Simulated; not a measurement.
# CrF6Cs2, RPBE: a self-consistent calculation at fixed positions

Program: an electronic-structure code (development build), plane waves with its own PAW datasets. The cell is a known structure type with other elements put in, at an estimated volume. It was generated, and needn't be a real material.

## Input

Lengths are in Å, energies in eV and positions fractional. Keys for the starting density, mixing and convergence are left out.

```yaml
crystal:
  lattice:
    - [3.084216, 5.342015, 0.0]
    - [-3.084216, 5.342015, 0.0]
    - [0.0, 0.0, 4.877724]
  atoms:
    - { symbol: Cr, position: [0.0, 0.0, 0.0] }
    - { symbol: F, position: [0.156, 0.688, 0.202] }
    - { symbol: F, position: [0.156, 0.156, 0.202] }
    - { symbol: F, position: [0.688, 0.156, 0.202] }
    - { symbol: F, position: [0.844, 0.312, 0.798] }
    - { symbol: F, position: [0.312, 0.844, 0.798] }
    - { symbol: F, position: [0.844, 0.844, 0.798] }
    - { symbol: Cs, position: [0.33333, 0.33334, 0.669] }
    - { symbol: Cs, position: [0.66667, 0.66666, 0.331] }
kpoints:
  mp_grid: { grid: [4, 4, 4], shift: [0.0, 0.0, 0.5] }
magnetization:
  spin_polarized: true
  magnetic_field: -6.47
scf:
  occupations: { method: fermi_dirac }
hamiltonian:
  pseudopotentials: { kind: paw }
  xc: rpbe
basis:
  ecutwfc: 420
```

## Result

- Free energy: -19613.0997 eV per cell, -2179.2333 eV per atom (its zero depends on the PAW datasets)
- Energy extrapolated to zero smearing: -19613.0091 eV per cell
- Valence electrons: 74
- k-points at the start of the run: 10
- Spin: collinear
- Total spin moment of the cell: about -2.0 μB

Electrons near each atom are the smooth valence density's integral over a sphere (radii in Å: Cr 1.40, F 0.96, Cs 1.40). The spheres may overlap, only waves up to 11 Å⁻¹ are summed, and the values aren't ionic charges. The spin moments are the program's own, from other spheres that don't overlap.

| Atom | Electrons | Spin moment, μB |
|---|---|---|
| Cr 1 | 13.96 | -1.75 |
| F 2 | 6.68 | 0.01 |
| F 3 | 6.68 | 0.01 |
| F 4 | 6.68 | 0.01 |
| F 5 | 6.68 | 0.01 |
| F 6 | 6.68 | 0.01 |
| F 7 | 6.68 | 0.01 |
| Cs 8 | 6.73 | 0.00 |
| Cs 9 | 6.73 | 0.00 |

Long-wave Fourier components of the smooth valence density, as the integral over the cell of the density times exp(-iG·r), in electrons:

| h k l | d, Å | Re | Im |
|---|---|---|---|
| 0 1 0 | 5.342 | 15.2 | 0.00 |
| 1 0 0 | 5.342 | 15.2 | 0.00 |
| 1 1 0 | 5.342 | 15.2 | 0.00 |
| 0 0 1 | 4.878 | 17.3 | 0.00 |
| 0 1 1 | 3.602 | 12.5 | 0.00 |
| 0 1 -1 | 3.602 | 16.8 | 0.00 |
| 1 0 1 | 3.602 | 12.5 | 0.00 |
| 1 0 -1 | 3.602 | 16.8 | 0.00 |
| 1 1 1 | 3.602 | 16.8 | 0.00 |
| 1 1 -1 | 3.602 | 12.5 | 0.00 |
| 1 2 0 | 3.084 | 4.89 | 0.00 |
| 2 1 0 | 3.084 | 4.89 | 0.00 |
| 1 -1 0 | 3.084 | 4.89 | 0.00 |
| 0 2 0 | 2.671 | -8.95 | 0.00 |

This state isn't known to be the ground state.
